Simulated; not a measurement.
# Ag2Sc2O4, PBE: a self-consistent calculation at fixed positions

Program: an electronic-structure code (development build), plane waves with its own PAW datasets. The cell is strained, with displaced atoms. It was generated, and needn't be a real material.

## Input

Lengths are in Å, energies in eV and positions fractional. Keys for the starting density, mixing and convergence are left out.

```yaml
crystal:
  lattice:
    - [1.557736, 2.702362, -0.028091]
    - [-1.587255, 2.719405, -0.005171]
    - [-0.087814, -0.073574, 12.098779]
  atoms:
    - { symbol: Ag, position: [0.318116, 0.352312, 0.254724] }
    - { symbol: Ag, position: [0.635145, 0.736216, 0.756063] }
    - { symbol: Sc, position: [0.994703, 0.979328, 0.998407] }
    - { symbol: Sc, position: [0.996089, 0.005522, 0.49652] }
    - { symbol: O, position: [0.329315, 0.314224, 0.078993] }
    - { symbol: O, position: [0.647347, 0.710975, 0.585665] }
    - { symbol: O, position: [0.363614, 0.373265, 0.412542] }
    - { symbol: O, position: [0.674075, 0.689929, 0.922582] }
kpoints:
  mp_grid: { grid: [7, 7, 2], shift: [0.0, 0.5, 0.5] }
magnetization:
  spin_polarized: false
scf:
  occupations: { method: fermi_dirac }
  lower_state_search: "off"
hamiltonian:
  pseudopotentials: { kind: paw }
  xc: pbe
basis:
  ecutwfc: 420
```

## Result

- Free energy: -21729.7874 eV per cell, -2716.2234 eV per atom (its zero depends on the PAW datasets)
- Energy extrapolated to zero smearing: -21729.7874 eV per cell
- Valence electrons: 84
- k-points at the start of the run: 49
- Spin: not polarised

Electrons near each atom are the smooth valence density's integral over a sphere (radii in Å: Ag 1.40, Sc 1.40, O 0.95). The spheres may overlap, only waves up to 11 Å⁻¹ are summed, and the values aren't ionic charges.

| Atom | Electrons |
|---|---|
| Ag 1 | 18.27 |
| Ag 2 | 18.19 |
| Sc 3 | 10.55 |
| Sc 4 | 10.29 |
| O 5 | 5.77 |
| O 6 | 5.75 |
| O 7 | 5.83 |
| O 8 | 5.83 |

Long-wave Fourier components of the smooth valence density, as the integral over the cell of the density times exp(-iG·r), in electrons:

| h k l | d, Å | Re | Im |
|---|---|---|---|
| 0 0 1 | 12.097 | 0.48 | -0.24 |
| 0 0 2 | 6.049 | -3.81 | 2.83 |
| 0 0 3 | 4.032 | 1.29 | -0.24 |
| 0 0 4 | 3.024 | 29.4 | -2.72 |
| 0 1 0 | 2.733 | -3.66 | 3.98 |
| 1 1 0 | 2.711 | -10.5 | 3.74 |
| 1 0 0 | 2.707 | -10.2 | -1.28 |
| 0 1 1 | 2.670 | -27.2 | 7.65 |
| 0 1 -1 | 2.662 | 28.5 | -6.08 |
| 1 0 -1 | 2.652 | 26.6 | 3.24 |
| 1 1 -1 | 2.652 | -27.4 | 3.38 |
| 1 1 1 | 2.638 | 22.5 | -3.98 |
| 1 0 1 | 2.631 | -24.6 | -2.07 |
| 0 1 2 | 2.497 | 14.1 | -2.60 |

This state isn't known to be the ground state.
